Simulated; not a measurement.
# HSnGaCaSi4Ce2, PBE: a self-consistent calculation at fixed positions

Program: an electronic-structure code (development build), plane waves with its own PAW datasets. The cell is a stack of two films. It was generated, and needn't be a real material.

## Input

Lengths are in Å, energies in eV and positions fractional. Keys for the starting density, mixing and convergence are left out.

```yaml
crystal:
  lattice:
    - [7.124968, 0.034961, -0.001753]
    - [1.289431, -4.108789, 0.006127]
    - [-0.001777, -0.011377, 7.219588]
  atoms:
    - { symbol: H, position: [0.646166, 0.297388, 0.259474] }
    - { symbol: Sn, position: [0.198132, 0.006949, 0.19931] }
    - { symbol: Ga, position: [0.439728, 0.373682, 0.125776] }
    - { symbol: Ca, position: [0.809247, 0.669153, 0.151268] }
    - { symbol: Si, position: [0.699619, 0.690512, 0.737499] }
    - { symbol: Si, position: [0.154322, 0.963986, 0.582168] }
    - { symbol: Si, position: [0.849079, 0.103799, 0.685049] }
    - { symbol: Si, position: [0.399369, 0.834054, 0.830793] }
    - { symbol: Ce, position: [0.463119, 0.299279, 0.49404] }
    - { symbol: Ce, position: [0.089833, 0.48206, 0.911926] }
kpoints:
  mp_grid: { grid: [3, 5, 3], shift: [0.5, 0.0, 0.5] }
magnetization:
  spin_polarized: false
scf:
  occupations: { method: fermi_dirac }
  lower_state_search: "off"
hamiltonian:
  pseudopotentials: { kind: paw }
  xc: pbe
basis:
  ecutwfc: 420
```

## Result

- Free energy: -27334.5158 eV per cell, -2733.4516 eV per atom (its zero depends on the PAW datasets)
- Energy extrapolated to zero smearing: -27334.2924 eV per cell
- Valence electrons: 78
- k-points at the start of the run: 23
- Spin: not polarised

Electrons near each atom are the smooth valence density's integral over a sphere (radii in Å: H 0.66, Sn 1.40, Ga 1.40, Ca 1.40, Si 1.40, Ce 1.40). The spheres may overlap, only waves up to 11 Å⁻¹ are summed, and the values aren't ionic charges.

| Atom | Electrons |
|---|---|
| H 1 | 0.69 |
| Sn 2 | 12.40 |
| Ga 3 | 12.27 |
| Ca 4 | 8.59 |
| Si 5 | 3.63 |
| Si 6 | 3.47 |
| Si 7 | 3.55 |
| Si 8 | 3.49 |
| Ce 9 | 9.45 |
| Ce 10 | 9.60 |

Long-wave Fourier components of the smooth valence density, as its integral over the cell times exp(-iG·r), in electrons:

| h k l | d, Å | Re | Im |
|---|---|---|---|
| 0 0 1 | 7.220 | 13.2 | -12.9 |
| 1 0 0 | 6.809 | -5.64 | -13.8 |
| 1 0 -1 | 4.957 | 12.8 | -9.49 |
| 1 0 1 | 4.950 | 0.34 | 1.74 |
| 0 1 0 | 4.115 | -5.99 | -7.18 |
| 1 1 0 | 4.097 | -2.87 | 5.03 |
| 0 0 2 | 3.610 | -4.55 | -17.1 |
| 0 1 1 | 3.580 | -12.0 | 1.88 |
| 0 1 -1 | 3.570 | -4.92 | 5.97 |
| 1 1 1 | 3.567 | -7.81 | -3.26 |
| 1 1 -1 | 3.559 | -5.71 | 2.17 |
| 2 0 0 | 3.404 | 0.75 | 2.65 |
| 1 0 -2 | 3.191 | -4.26 | -6.53 |
| 1 0 2 | 3.187 | -4.53 | 6.25 |

This state isn't known to be the ground state.
